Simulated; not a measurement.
# F8Sc6Co2, PBE: a self-consistent calculation at fixed positions

Program: an electronic-structure code (development build), plane waves with its own PAW datasets. The cell is a known structure type with other elements put in, then strained and with its atoms displaced. It was generated, and needn't be a real material.

## Input

Lengths are in Å, energies in eV and positions fractional. Keys for the starting density, mixing and convergence are left out.

```yaml
crystal:
  lattice:
    - [5.951706, 0.124542, -0.080778]
    - [2.839726, -6.063173, -0.134444]
    - [1.653338, -0.050011, -5.68428]
  atoms:
    - { symbol: F, position: [0.283044, 0.258001, 0.912954] }
    - { symbol: F, position: [0.472573, 0.268802, 0.05877] }
    - { symbol: F, position: [0.732419, 0.733991, 0.054557] }
    - { symbol: F, position: [0.518956, 0.737194, 0.914284] }
    - { symbol: F, position: [0.042332, 0.776749, 0.414219] }
    - { symbol: F, position: [0.229719, 0.73643, 0.568159] }
    - { symbol: F, position: [0.953476, 0.252091, 0.583659] }
    - { symbol: F, position: [0.814861, 0.224514, 0.420639] }
    - { symbol: Sc, position: [0.174829, 0.602501, 0.007929] }
    - { symbol: Sc, position: [0.789332, 0.373138, 0.013319] }
    - { symbol: Sc, position: [0.334207, 0.364154, 0.499467] }
    - { symbol: Sc, position: [0.683247, 0.624635, 0.485904] }
    - { symbol: Sc, position: [0.776138, 0.978879, 0.778502] }
    - { symbol: Sc, position: [0.24327, 0.996951, 0.237594] }
    - { symbol: Co, position: [0.253313, 0.980223, 0.72848] }
    - { symbol: Co, position: [0.738362, 0.99505, 0.274838] }
kpoints:
  mp_grid: { grid: [4, 3, 3], shift: [0.0, 0.0, 0.0] }
magnetization:
  spin_polarized: false
scf:
  occupations: { method: fermi_dirac }
  lower_state_search: "off"
hamiltonian:
  pseudopotentials: { kind: paw }
  xc: pbe
basis:
  ecutwfc: 420
```

## Result

- Free energy: -29524.3703 eV per cell, -1845.2731 eV per atom (its zero depends on the PAW datasets)
- Energy extrapolated to zero smearing: -29524.0971 eV per cell
- Valence electrons: 156
- k-points at the start of the run: 19
- Spin: not polarised

Electrons near each atom are the smooth valence density's integral over a sphere (radii in Å: F 0.96, Sc 1.40, Co 1.39). The spheres may overlap, only waves up to 11 Å⁻¹ are summed, and the values aren't ionic charges.

| Atom | Electrons |
|---|---|
| F 1 | 6.78 |
| F 2 | 6.79 |
| F 3 | 6.78 |
| F 4 | 6.76 |
| F 5 | 6.83 |
| F 6 | 6.83 |
| F 7 | 6.83 |
| F 8 | 6.85 |
| Sc 9 | 9.56 |
| Sc 10 | 9.55 |
| Sc 11 | 9.47 |
| Sc 12 | 9.50 |
| Sc 13 | 9.52 |
| Sc 14 | 9.47 |
| Co 15 | 16.56 |
| Co 16 | 16.62 |

Long-wave Fourier components of the smooth valence density, as its integral over the cell times exp(-iG·r), in electrons:

| h k l | d, Å | Re | Im |
|---|---|---|---|
| 0 1 0 | 6.119 | 22.4 | 2.29 |
| 0 0 1 | 5.659 | -1.71 | -0.52 |
| 1 0 0 | 5.259 | -0.55 | 0.46 |
| 1 1 0 | 5.061 | 4.74 | 1.02 |
| 1 0 1 | 4.469 | 10.1 | 0.93 |
| 1 1 1 | 4.421 | 6.44 | 3.28 |
| 0 1 1 | 4.220 | -7.69 | -0.69 |
| 0 1 -1 | 4.092 | -4.94 | -0.63 |
| 1 0 -1 | 3.436 | -32.8 | 1.86 |
| 1 -1 0 | 3.396 | 2.18 | 0.08 |
| 1 1 -1 | 3.345 | -33.6 | 1.59 |
| 1 2 0 | 3.239 | 4.39 | -1.32 |
| 1 -1 1 | 3.125 | 4.48 | -1.13 |
| 1 2 1 | 3.076 | 5.64 | -0.79 |

This state isn't known to be the ground state.
